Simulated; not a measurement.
# LaSi6, r2SCAN: a self-consistent calculation at fixed positions

Program: an electronic-structure code (development build), plane waves with its own PAW datasets. The cell is a slab in vacuum. It was generated, and needn't be a real material.

## Input

Lengths are in Å, energies in eV and positions fractional. Keys for the starting density, mixing and convergence are left out.

```yaml
crystal:
  lattice:
    - [4.923937, 0.0, 0.0]
    - [0.013747, 4.860552, 0.0]
    - [0.0, 0.0, 20.8753344]
  atoms:
    - { symbol: La, position: [0.995888, 0.976092, 0.52792682] }
    - { symbol: Si, position: [0.532874, 0.179183, 0.40717911] }
    - { symbol: Si, position: [0.481836, 0.513448, 0.59282089] }
    - { symbol: Si, position: [0.515478, 0.804431, 0.41522859] }
    - { symbol: Si, position: [0.532328, 0.494013, 0.48637212] }
    - { symbol: Si, position: [0.168279, 0.440029, 0.40750732] }
    - { symbol: Si, position: [0.775515, 0.507488, 0.4135464] }
kpoints:
  mp_grid: { grid: [4, 4, 1], shift: [0.0, 0.0, 0.0] }
magnetization:
  spin_polarized: false
scf:
  occupations: { method: fermi_dirac }
  lower_state_search: "off"
hamiltonian:
  pseudopotentials: { kind: paw }
  xc: r2scan
efield:
  axis: 3
  dipole_correction: true
basis:
  ecutwfc: 500
```

## Result

- Free energy: -10088.0626 eV per cell, -1441.1518 eV per atom (its zero depends on the PAW datasets)
- Energy extrapolated to zero smearing: -10087.9973 eV per cell
- Valence electrons: 35
- k-points at the start of the run: 10
- Spin: not polarised

Electrons near each atom are the smooth valence density's integral over a sphere (radii in Å: La 1.40, Si 1.40). The spheres may overlap, only waves up to 11 Å⁻¹ are summed, and the values aren't ionic charges.

| Atom | Electrons |
|---|---|
| La 1 | 8.04 |
| Si 2 | 4.54 |
| Si 3 | 3.04 |
| Si 4 | 4.61 |
| Si 5 | 4.41 |
| Si 6 | 3.91 |
| Si 7 | 5.00 |

Long-wave Fourier components of the smooth valence density, as its integral over the cell times exp(-iG·r), in electrons:

| h k l | d, Å | Re | Im |
|---|---|---|---|
| 0 0 1 | 20.875 | -30.9 | -4.59 |
| 0 0 2 | 10.438 | 20.5 | 6.88 |
| 0 0 3 | 6.958 | -8.62 | -5.92 |
| 0 0 4 | 5.219 | -0.21 | 2.53 |
| 1 0 0 | 4.924 | -1.46 | 1.52 |
| 0 1 0 | 4.861 | -1.13 | 0.49 |
| 1 0 1 | 4.792 | 1.23 | 0.30 |
| 1 0 -1 | 4.792 | -0.08 | -3.14 |
| 0 1 1 | 4.734 | -0.45 | 0.89 |
| 0 1 -1 | 4.734 | 1.06 | -2.11 |
| 1 0 2 | 4.453 | 0.46 | -2.03 |
| 1 0 -2 | 4.453 | 2.66 | 4.28 |
| 0 1 2 | 4.406 | 2.84 | -1.92 |
| 0 1 -2 | 4.406 | 0.50 | 3.63 |

This state isn't known to be the ground state.
